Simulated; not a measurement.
# La2O2Se, r2SCAN: a self-consistent calculation at fixed positions

Program: an electronic-structure code (development build), plane waves with its own PAW datasets. The cell matches entry 2310832 of the Crystallography Open Database, at 1.047 times its volume per atom.

## Input

Lengths are in Å, energies in eV and positions fractional. Keys for the starting density, mixing and convergence are left out.

```yaml
crystal:
  lattice:
    - [2.066317, 3.578963, 0.0]
    - [-2.066317, 3.578963, 0.0]
    - [0.0, 0.0, 7.233634]
  atoms:
    - { symbol: La, position: [0.3333, 0.3334, 0.29] }
    - { symbol: La, position: [0.6667, 0.6666, 0.71] }
    - { symbol: O, position: [0.3333, 0.3334, 0.62] }
    - { symbol: O, position: [0.6667, 0.6666, 0.38] }
    - { symbol: Se, position: [0.0, 0.0, 0.0] }
kpoints:
  mp_grid: { grid: [5, 5, 3], shift: [0.0, 0.0, 0.5] }
magnetization:
  spin_polarized: false
scf:
  occupations: { method: fermi_dirac }
  lower_state_search: "off"
hamiltonian:
  pseudopotentials: { kind: paw }
  xc: r2scan
basis:
  ecutwfc: 500
```

## Result

- Free energy: -19156.3974 eV per cell, -3831.2795 eV per atom (its zero depends on the PAW datasets)
- Energy extrapolated to zero smearing: -19156.3974 eV per cell
- Valence electrons: 50
- k-points at the start of the run: 24
- Spin: not polarised

Electrons near each atom are the smooth valence density's integral over a sphere (radii in Å: La 1.40, O 0.95, Se 1.40). The spheres may overlap, only waves up to 11 Å⁻¹ are summed, and the values aren't ionic charges.

| Atom | Electrons |
|---|---|
| La 1 | 8.18 |
| La 2 | 8.18 |
| O 3 | 5.69 |
| O 4 | 5.69 |
| Se 5 | 15.17 |

Long-wave Fourier components of the smooth valence density, as its integral over the cell times exp(-iG·r), in electrons:

| h k l | d, Å | Re | Im |
|---|---|---|---|
| 0 0 1 | 7.234 | 2.11 | 0.00 |
| 0 0 2 | 3.617 | 3.70 | 0.00 |
| 0 1 0 | 3.579 | 1.82 | 0.00 |
| 1 0 0 | 3.579 | 1.83 | 0.00 |
| 1 1 0 | 3.579 | 1.83 | 0.00 |
| 0 1 1 | 3.208 | 14.3 | 0.00 |
| 0 1 -1 | 3.208 | 17.9 | 0.00 |
| 1 0 1 | 3.208 | 14.3 | 0.00 |
| 1 0 -1 | 3.208 | 17.9 | 0.00 |
| 1 1 1 | 3.208 | 17.9 | 0.00 |
| 1 1 -1 | 3.208 | 14.3 | 0.00 |
| 0 1 2 | 2.544 | 7.46 | 0.00 |
| 0 1 -2 | 2.544 | 16.5 | 0.00 |
| 1 0 2 | 2.544 | 7.45 | 0.00 |

This state isn't known to be the ground state.
